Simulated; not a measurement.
# Cr2Fe4O8, PBE: a self-consistent calculation at fixed positions

Program: an electronic-structure code (development build), plane waves with its own PAW datasets. The cell is a known structure type with other elements put in, at an estimated volume. It was generated, and needn't be a real material.

## Input

Lengths are in Å, energies in eV and positions fractional. Keys for the starting density, mixing and convergence are left out.

```yaml
crystal:
  lattice:
    - [2.84270291, 0.0, 0.0]
    - [1.42135145, -4.69146886, 0.0]
    - [0.0, 0.0, -9.61207272]
  atoms:
    - { symbol: Cr, position: [0.1128, 0.7744, 0.75], spin: 3.0 }
    - { symbol: Cr, position: [0.8872, 0.2256, 0.25], spin: -3.0 }
    - { symbol: Fe, position: [0.3686, 0.2628, 0.9286], spin: 4.0 }
    - { symbol: Fe, position: [0.6314, 0.7372, 0.4286], spin: -4.0 }
    - { symbol: Fe, position: [0.6314, 0.7372, 0.0714], spin: 4.0 }
    - { symbol: Fe, position: [0.3686, 0.2628, 0.5714], spin: -4.0 }
    - { symbol: O, position: [0.0, 0.0, 0.0] }
    - { symbol: O, position: [0.0, 0.0, 0.5] }
    - { symbol: O, position: [0.4656, 0.0688, 0.75] }
    - { symbol: O, position: [0.5344, 0.9312, 0.25] }
    - { symbol: O, position: [0.264, 0.472, 0.3891] }
    - { symbol: O, position: [0.736, 0.528, 0.8891] }
    - { symbol: O, position: [0.736, 0.528, 0.6109] }
    - { symbol: O, position: [0.264, 0.472, 0.1109] }
kpoints:
  mp_grid: { grid: [7, 4, 2], shift: [0.5, 0.5, 0.0] }
magnetization:
  spin_polarized: true
scf:
  occupations: { method: fermi_dirac }
hamiltonian:
  pseudopotentials: { kind: paw }
  xc: pbe
basis:
  ecutwfc: 420
```

## Result

- Free energy: -29212.9876 eV per cell, -2086.6420 eV per atom (its zero depends on the PAW datasets)
- Energy extrapolated to zero smearing: -29212.7774 eV per cell
- Valence electrons: 140
- k-points at the start of the run: 28
- Spin: collinear
- Total spin moment of the cell: about 0.0 μB

Electrons near each atom are the smooth valence density's integral over a sphere (radii in Å: Cr 1.40, Fe 1.40, O 0.95). The spheres may overlap, only waves up to 11 Å⁻¹ are summed, and the values aren't ionic charges. The spin moments are the program's own, from other spheres that don't overlap.

| Atom | Electrons | Spin moment, μB |
|---|---|---|
| Cr 1 | 13.41 | 2.68 |
| Cr 2 | 13.41 | -2.68 |
| Fe 3 | 16.55 | 1.48 |
| Fe 4 | 16.55 | -1.48 |
| Fe 5 | 16.44 | 3.11 |
| Fe 6 | 16.44 | -3.11 |
| O 7 | 5.72 | 0.13 |
| O 8 | 5.72 | -0.13 |
| O 9 | 5.76 | -0.09 |
| O 10 | 5.76 | 0.09 |
| O 11 | 5.73 | -0.06 |
| O 12 | 5.73 | 0.06 |
| O 13 | 5.75 | -0.14 |
| O 14 | 5.75 | 0.14 |

Long-wave Fourier components of the smooth valence density, as its integral over the cell times exp(-iG·r), in electrons:

| h k l | d, Å | Re | Im |
|---|---|---|---|
| 0 0 2 | 4.806 | 14.7 | 0.06 |
| 0 1 0 | 4.691 | -1.47 | 0.00 |
| 0 1 1 | 4.216 | 2.82 | -0.11 |
| 0 1 -1 | 4.216 | -2.82 | -0.11 |
| 0 1 2 | 3.357 | -7.90 | 0.03 |
| 0 1 -2 | 3.357 | -7.90 | -0.03 |
| 1 1 0 | 2.721 | -16.9 | 0.00 |
| 1 0 0 | 2.721 | -16.9 | 0.00 |
| 0 1 3 | 2.646 | 51.8 | 0.01 |
| 0 1 -3 | 2.646 | -51.8 | 0.01 |
| 1 1 1 | 2.618 | -15.8 | 0.06 |
| 1 1 -1 | 2.618 | 15.8 | 0.06 |
| 1 0 1 | 2.618 | 15.8 | -0.06 |
| 1 0 -1 | 2.618 | -15.8 | -0.06 |

This state isn't known to be the ground state.
